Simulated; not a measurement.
# Al2Eu, LDA: a self-consistent calculation at fixed positions

Program: an electronic-structure code (development build), plane waves with its own PAW datasets. The cell is a known structure type with other elements put in, at an estimated volume. It was generated, and needn't be a real material.

## Input

Lengths are in Å, energies in eV and positions fractional. Keys for the starting density, mixing and convergence are left out.

```yaml
crystal:
  lattice:
    - [4.24080859, 0.0, 0.0]
    - [-2.12040429, 3.67265063, 0.0]
    - [0.0, 0.0, 4.341101]
  atoms:
    - { symbol: Al, position: [0.3333, 0.6667, 0.5] }
    - { symbol: Al, position: [0.6666, 0.3333, 0.5] }
    - { symbol: Eu, position: [0.0, 0.0, 0.0], spin: 7, spin_axis: [1.0, 0.0, 0.0] }
kpoints:
  mp_grid: { grid: [5, 5, 4], shift: [0.0, 0.0, 0.0] }
magnetization:
  noncollinear: true
  spin_orbit: false
  spin_spiral: { q: [-0.278, -0.459, 0.334] }
scf:
  occupations: { method: fermi_dirac }
hamiltonian:
  pseudopotentials: { kind: paw }
  xc: lda
basis:
  ecutwfc: 420
```

## Result

- Free energy: -9592.2530 eV per cell, -3197.4177 eV per atom (its zero depends on the PAW datasets)
- Energy extrapolated to zero smearing: -9592.1734 eV per cell
- Valence electrons: 23
- k-points at the start of the run: 51
- Spin: spinor wavefunctions

Electrons near each atom are the smooth valence density's integral over a sphere (radii in Å: Al 1.40, Eu 1.40). The spheres may overlap, only waves up to 11 Å⁻¹ are summed, and the values aren't ionic charges. The spin moments are the program's own, under a smooth weight round each atom that overlaps its neighbours', so an atom can show some of a neighbour's spin and they needn't add up to the total. Each is in the spiral's frame at its atom.

| Atom | Electrons | Spin moment (x, y, z), μB |
|---|---|---|
| Al 1 | 2.31 | 0.00, 0.00, 0.00 |
| Al 2 | 2.31 | 0.00, 0.00, 0.00 |
| Eu 3 | 14.80 | 6.27, 0.00, 0.00 |

Long-wave Fourier components of the smooth valence density, as the integral over the cell of the density times exp(-iG·r), in electrons:

| h k l | d, Å | Re | Im |
|---|---|---|---|
| 0 0 1 | 4.341 | 9.67 | 0.00 |
| 0 1 0 | 3.673 | 10.3 | 0.00 |
| 1 0 0 | 3.673 | 10.3 | 0.00 |
| 1 -1 0 | 3.673 | 10.3 | 0.00 |
| 0 1 1 | 2.804 | 9.44 | 0.00 |
| 0 1 -1 | 2.804 | 9.45 | 0.00 |
| 1 0 1 | 2.804 | 9.45 | 0.00 |
| 1 0 -1 | 2.804 | 9.45 | 0.00 |
| 1 -1 1 | 2.804 | 9.45 | 0.00 |
| 1 -1 -1 | 2.804 | 9.45 | 0.00 |
| 0 0 2 | 2.171 | 6.71 | 0.00 |
| 1 1 0 | 2.120 | 6.30 | 0.00 |
| 1 -2 0 | 2.120 | 6.30 | 0.00 |
| 2 -1 0 | 2.120 | 6.30 | 0.00 |

This state isn't known to be the ground state.
